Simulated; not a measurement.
# Mg2Cu3O6, r2SCAN +U: a self-consistent calculation at fixed positions

Program: an electronic-structure code (development build), plane waves with its own PAW datasets. The cell is a crystal's, with a point defect. It was generated, and needn't be a real material.

## Input

Lengths are in Å, energies in eV and positions fractional. Keys for the starting density, mixing and convergence are left out.

```yaml
crystal:
  lattice:
    - [4.010104, 0.057508, -0.047482]
    - [0.134425, 9.515645, -0.001926]
    - [-0.037867, -0.000657, 3.287455]
  atoms:
    - { symbol: Mg, position: [0.253163, 0.257327, 0.375816], spin: 0.6 }
    - { symbol: Mg, position: [0.752268, 0.758168, 0.655393], spin: 0.6 }
    - { symbol: Cu, position: [0.73757, 0.090972, 0.808365], spin: 0.06 }
    - { symbol: Cu, position: [0.760207, 0.398055, 0.860354], spin: -0.06 }
    - { symbol: Cu, position: [0.232992, 0.911289, 0.176885], spin: 0.06 }
    - { symbol: O, position: [0.730913, 0.258432, 0.436202], spin: 0.6 }
    - { symbol: O, position: [0.24902, 0.758466, 0.55004], spin: 0.6 }
    - { symbol: O, position: [0.251183, 0.082909, 0.889689], spin: 0.6 }
    - { symbol: O, position: [0.220406, 0.403302, 0.858476], spin: 0.6 }
    - { symbol: O, position: [0.729129, 0.916635, 0.162297], spin: 0.6 }
    - { symbol: O, position: [0.736288, 0.601906, 0.130808], spin: 0.6 }
kpoints:
  mp_grid: { grid: [5, 2, 6], shift: [0.5, 0.0, 0.5] }
magnetization:
  spin_polarized: true
scf:
  occupations: { method: fermi_dirac }
  lower_state_search: "off"
hamiltonian:
  pseudopotentials: { kind: paw }
  xc: r2scan
  hubbard:
    projectors: all-electron-ortho-atomic
    sites: [{ species: Cu, l: d, u_eff: 1.11 }]
total_charge: 1
basis:
  ecutwfc: 500
```

## Result

- Free energy: -27161.8508 eV per cell, -2469.2592 eV per atom (its zero depends on the PAW datasets)
- Valence electrons: 112
- Spin: collinear
- Total spin moment of the cell: about 3.4 μB

Electrons near each atom are the smooth valence density's integral over a sphere (radii in Å: Mg 1.40, Cu 1.40, O 0.95). The spheres may overlap, only waves up to 11 Å⁻¹ are summed, and the values aren't ionic charges. The spin moments are the program's own, from other spheres that don't overlap.

| Atom | Electrons | Spin moment, μB |
|---|---|---|
| Mg 1 | 9.48 | 0.00 |
| Mg 2 | 9.32 | -0.01 |
| Cu 3 | 18.60 | 0.61 |
| Cu 4 | 18.70 | 0.33 |
| Cu 5 | 18.95 | 0.31 |
| O 6 | 5.70 | 0.10 |
| O 7 | 5.53 | 0.49 |
| O 8 | 5.65 | 0.14 |
| O 9 | 5.57 | 0.15 |
| O 10 | 5.65 | 0.07 |
| O 11 | 5.32 | 0.98 |

Long-wave Fourier components of the smooth valence density, as its integral over the cell times exp(-iG·r), in electrons:

| h k l | d, Å | Re | Im |
|---|---|---|---|
| 0 1 0 | 9.513 | 16.9 | -11.0 |
| 0 2 0 | 4.756 | 0.57 | 18.5 |
| 1 0 0 | 4.008 | 0.66 | 15.8 |
| 1 1 0 | 3.732 | 8.38 | -11.5 |
| 1 -1 0 | 3.657 | -11.1 | -12.8 |
| 0 0 1 | 3.287 | 15.4 | 11.9 |
| 0 3 0 | 3.171 | 4.06 | -13.9 |
| 1 2 0 | 3.109 | 13.8 | 7.40 |
| 0 1 1 | 3.107 | 16.9 | -13.5 |
| 0 1 -1 | 3.107 | -11.3 | 4.65 |
| 1 -2 0 | 3.023 | -11.9 | -0.54 |
| 0 2 1 | 2.704 | 39.8 | 8.90 |
| 0 2 -1 | 2.704 | 15.7 | 4.40 |
| 1 0 -1 | 2.571 | 31.5 | 7.65 |

This state isn't known to be the ground state.
